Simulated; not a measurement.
# Na2Sn2Pd2, a composed functional: a self-consistent calculation at fixed positions

Program: an electronic-structure code (development build), plane waves with its own PAW datasets. The cell is a known structure type with other elements put in, then strained and with its atoms displaced. It was generated, and needn't be a real material.

## Input

Lengths are in Å, energies in eV and positions fractional. Keys for the starting density, mixing and convergence are left out.

```yaml
crystal:
  lattice:
    - [-2.239128, 3.760988, 3.866345]
    - [4.52698, -0.054299, 0.080796]
    - [2.15025, 3.668341, -3.829489]
  atoms:
    - { symbol: Na, position: [0.592726, 0.617576, 0.422361] }
    - { symbol: Na, position: [0.238989, 0.796653, 0.734752] }
    - { symbol: Sn, position: [0.632365, 0.328794, 0.955687] }
    - { symbol: Sn, position: [0.008312, 0.339388, 0.359394] }
    - { symbol: Pd, position: [0.207418, 0.992761, 0.191171] }
    - { symbol: Pd, position: [0.792448, 0.991242, 0.810353] }
kpoints:
  mp_grid: { grid: [4, 5, 4], shift: [0.0, 0.0, 0.5] }
magnetization:
  spin_polarized: false
scf:
  occupations: { method: cold, width: 0.0192 }
  lower_state_search: "off"
hamiltonian:
  pseudopotentials: { kind: paw }
  xc: { exchange: { slater: 0.26, rpw86: 0.74 }, correlation: pbe }
basis:
  ecutwfc: 420
```

## Result

- Free energy: -28906.3701 eV per cell, -4817.7283 eV per atom (its zero depends on the PAW datasets)
- Energy extrapolated to zero smearing: -28906.3701 eV per cell
- Valence electrons: 82
- k-points at the start of the run: 40
- Spin: not polarised

Electrons near each atom are the smooth valence density's integral over a sphere (radii in Å: Na 1.40, Sn 1.40, Pd 1.40). The spheres may overlap, only waves up to 11 Å⁻¹ are summed, and the values aren't ionic charges.

| Atom | Electrons |
|---|---|
| Na 1 | 8.36 |
| Na 2 | 8.34 |
| Sn 3 | 12.43 |
| Sn 4 | 12.31 |
| Pd 5 | 17.28 |
| Pd 6 | 17.35 |

Long-wave Fourier components of the smooth valence density, as its integral over the cell times exp(-iG·r), in electrons:

| h k l | d, Å | Re | Im |
|---|---|---|---|
| 1 0 0 | 5.398 | 5.87 | 4.35 |
| 0 0 1 | 5.342 | 7.37 | -1.59 |
| 0 1 0 | 3.972 | 14.5 | -3.82 |
| 1 -1 0 | 3.906 | -0.33 | -2.53 |
| 1 0 -1 | 3.886 | 13.4 | 10.7 |
| 1 -1 -1 | 3.850 | 9.28 | -8.94 |
| 0 1 1 | 3.823 | 4.58 | -0.21 |
| 1 0 1 | 3.714 | -21.9 | -1.45 |
| 0 1 -1 | 2.790 | 18.4 | -12.6 |
| 1 1 0 | 2.775 | 16.5 | -11.7 |
| 1 -1 1 | 2.735 | -12.5 | -17.4 |
| 2 -1 -1 | 2.721 | 17.7 | -8.96 |
| 2 -1 0 | 2.708 | -23.2 | 18.8 |
| 2 0 0 | 2.699 | -15.4 | -14.9 |

This state isn't known to be the ground state.
